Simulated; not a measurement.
# Ir2O12Ba3Sr2, r2SCAN: a self-consistent calculation at fixed positions

Program: an electronic-structure code (development build), plane waves with its own PAW datasets. The cell is a crystal's, with a point defect. It was generated, and needn't be a real material.

## Input

Lengths are in Å, energies in eV and positions fractional. Keys for the starting density, mixing and convergence are left out.

```yaml
crystal:
  lattice:
    - [5.841763, -0.001742, -0.035844]
    - [0.028427, 3.394679, -4.791575]
    - [-0.116434, 6.708477, 4.769722]
  atoms:
    - { symbol: Ir, position: [0.988151, 0.012136, 0.490581] }
    - { symbol: Ir, position: [0.485953, 0.523532, 0.004402] }
    - { symbol: O, position: [0.729294, 0.721784, 0.99709] }
    - { symbol: O, position: [0.234589, 0.225047, 0.497467] }
    - { symbol: O, position: [0.01893, 0.007906, 0.72753] }
    - { symbol: O, position: [0.502449, 0.512414, 0.215935] }
    - { symbol: O, position: [0.222365, 0.756919, 0.49995] }
    - { symbol: O, position: [0.743308, 0.259251, 0.998149] }
    - { symbol: O, position: [0.778436, 0.787701, 0.492816] }
    - { symbol: O, position: [0.269106, 0.280979, 0.998643] }
    - { symbol: O, position: [0.29561, 0.728287, 0.998494] }
    - { symbol: O, position: [0.784304, 0.22191, 0.499353] }
    - { symbol: O, position: [0.998328, 0.996054, 0.27293] }
    - { symbol: O, position: [0.511144, 0.484579, 0.772772] }
    - { symbol: Ba, position: [0.484472, 0.99119, 0.243991] }
    - { symbol: Ba, position: [0.49883, 0.982114, 0.75607] }
    - { symbol: Ba, position: [0.009208, 0.513626, 0.251329] }
    - { symbol: Sr, position: [0.987578, 0.991174, 0.988124] }
    - { symbol: Sr, position: [0.486708, 0.525313, 0.508548] }
kpoints:
  mp_grid: { grid: [3, 3, 3], shift: [0.5, 0.5, 0.5] }
magnetization:
  spin_polarized: false
scf:
  occupations: { method: fermi_dirac }
  lower_state_search: "off"
hamiltonian:
  pseudopotentials: { kind: paw }
  xc: r2scan
total_charge: -1
basis:
  ecutwfc: 500
```

## Result

- Free energy: -55715.8842 eV per cell, -2932.4150 eV per atom (its zero depends on the PAW datasets)
- Energy extrapolated to zero smearing: -55715.6414 eV per cell
- Valence electrons: 157
- k-points at the start of the run: 14
- Spin: not polarised

Electrons near each atom are the smooth valence density's integral over a sphere (radii in Å: Ir 1.40, O 0.95, Ba 1.40, Sr 1.40). The spheres may overlap, only waves up to 11 Å⁻¹ are summed, and the values aren't ionic charges.

| Atom | Electrons |
|---|---|
| Ir 1 | 17.77 |
| Ir 2 | 18.07 |
| O 3 | 5.81 |
| O 4 | 5.73 |
| O 5 | 5.71 |
| O 6 | 5.89 |
| O 7 | 5.78 |
| O 8 | 5.69 |
| O 9 | 5.82 |
| O 10 | 5.71 |
| O 11 | 6.05 |
| O 12 | 5.87 |
| O 13 | 5.85 |
| O 14 | 5.71 |
| Ba 15 | 7.40 |
| Ba 16 | 7.38 |
| Ba 17 | 7.39 |
| Sr 18 | 8.61 |
| Sr 19 | 8.58 |

Long-wave Fourier components of the smooth valence density, as its integral over the cell times exp(-iG·r), in electrons:

| h k l | d, Å | Re | Im |
|---|---|---|---|
| 0 0 1 | 8.231 | 1.01 | -8.42 |
| 0 1 0 | 5.872 | 7.57 | 4.09 |
| 1 0 0 | 5.841 | -6.48 | -1.39 |
| 1 0 -1 | 4.804 | -22.4 | 6.36 |
| 0 1 -1 | 4.784 | -22.9 | -3.62 |
| 0 1 1 | 4.777 | -19.8 | 7.55 |
| 1 0 1 | 4.723 | -23.1 | -6.72 |
| 1 1 0 | 4.161 | 43.0 | -1.70 |
| 1 -1 0 | 4.121 | 42.4 | 8.15 |
| 0 0 2 | 4.115 | 42.9 | 1.65 |
| 1 1 -1 | 3.735 | -1.15 | -6.24 |
| 1 -1 -1 | 3.702 | -0.71 | -3.64 |
| 1 1 1 | 3.693 | 0.87 | 3.16 |
| 1 -1 1 | 3.668 | 0.72 | 4.79 |

This state isn't known to be the ground state.
